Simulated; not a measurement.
# Sr2Cu3S2C2, r2SCAN: a self-consistent calculation at fixed positions

Program: an electronic-structure code (development build), plane waves with its own PAW datasets. The cell is a known structure type with other elements put in, at an estimated volume. It was generated, and needn't be a real material.

## Input

Lengths are in Å, energies in eV and positions fractional. Keys for the starting density, mixing and convergence are left out.

```yaml
crystal:
  lattice:
    - [0.0, 3.958627, 0.0]
    - [3.958627, 0.0, 0.0]
    - [1.979313, 1.979313, -9.198505]
  atoms:
    - { symbol: Sr, position: [0.5921, 0.5921, 0.8158] }
    - { symbol: Sr, position: [0.4079, 0.4079, 0.1842] }
    - { symbol: Cu, position: [0.0, 0.0, 0.0] }
    - { symbol: S, position: [0.171, 0.171, 0.658] }
    - { symbol: S, position: [0.829, 0.829, 0.342] }
    - { symbol: Cu, position: [0.25, 0.75, 0.5] }
    - { symbol: Cu, position: [0.75, 0.25, 0.5] }
    - { symbol: C, position: [0.0, 0.5, 0.0] }
    - { symbol: C, position: [0.5, 0.0, 0.0] }
kpoints:
  mp_grid: { grid: [5, 5, 2], shift: [0.0, 0.0, 0.5] }
magnetization:
  spin_polarized: false
scf:
  occupations: { method: fermi_dirac }
  lower_state_search: "off"
hamiltonian:
  pseudopotentials: { kind: paw }
  xc: r2scan
basis:
  ecutwfc: 500
```

## Result

- Free energy: -29318.8937 eV per cell, -3257.6549 eV per atom (its zero depends on the PAW datasets)
- Energy extrapolated to zero smearing: -29318.7946 eV per cell
- Valence electrons: 97
- k-points at the start of the run: 15
- Spin: not polarised

Electrons near each atom are the smooth valence density's integral over a sphere (radii in Å: Sr 1.40, Cu 1.40, S 1.32, C 1.06). The spheres may overlap, only waves up to 11 Å⁻¹ are summed, and the values aren't ionic charges.

| Atom | Electrons |
|---|---|
| Sr 1 | 8.21 |
| Sr 2 | 8.21 |
| Cu 3 | 19.22 |
| S 4 | 5.43 |
| S 5 | 5.43 |
| Cu 6 | 18.49 |
| Cu 7 | 18.49 |
| C 8 | 3.56 |
| C 9 | 3.56 |

Long-wave Fourier components of the smooth valence density, as its integral over the cell times exp(-iG·r), in electrons:

| h k l | d, Å | Re | Im |
|---|---|---|---|
| 0 0 1 | 9.198 | -9.54 | 0.00 |
| 0 0 2 | 4.599 | 44.0 | 0.00 |
| 0 1 0 | 3.870 | 9.39 | 0.00 |
| 0 1 1 | 3.870 | 9.39 | 0.00 |
| 1 0 0 | 3.870 | 9.39 | 0.00 |
| 1 0 1 | 3.870 | 9.39 | 0.00 |
| 0 1 2 | 3.326 | 10.6 | 0.00 |
| 0 1 -1 | 3.326 | 10.6 | 0.00 |
| 1 0 2 | 3.326 | 10.6 | 0.00 |
| 1 0 -1 | 3.326 | 10.6 | 0.00 |
| 0 0 3 | 3.066 | -13.7 | 0.00 |
| 1 1 1 | 2.799 | -5.50 | 0.00 |
| 1 -1 0 | 2.799 | -5.50 | 0.00 |
| 0 1 3 | 2.695 | 24.2 | 0.00 |

This state isn't known to be the ground state.
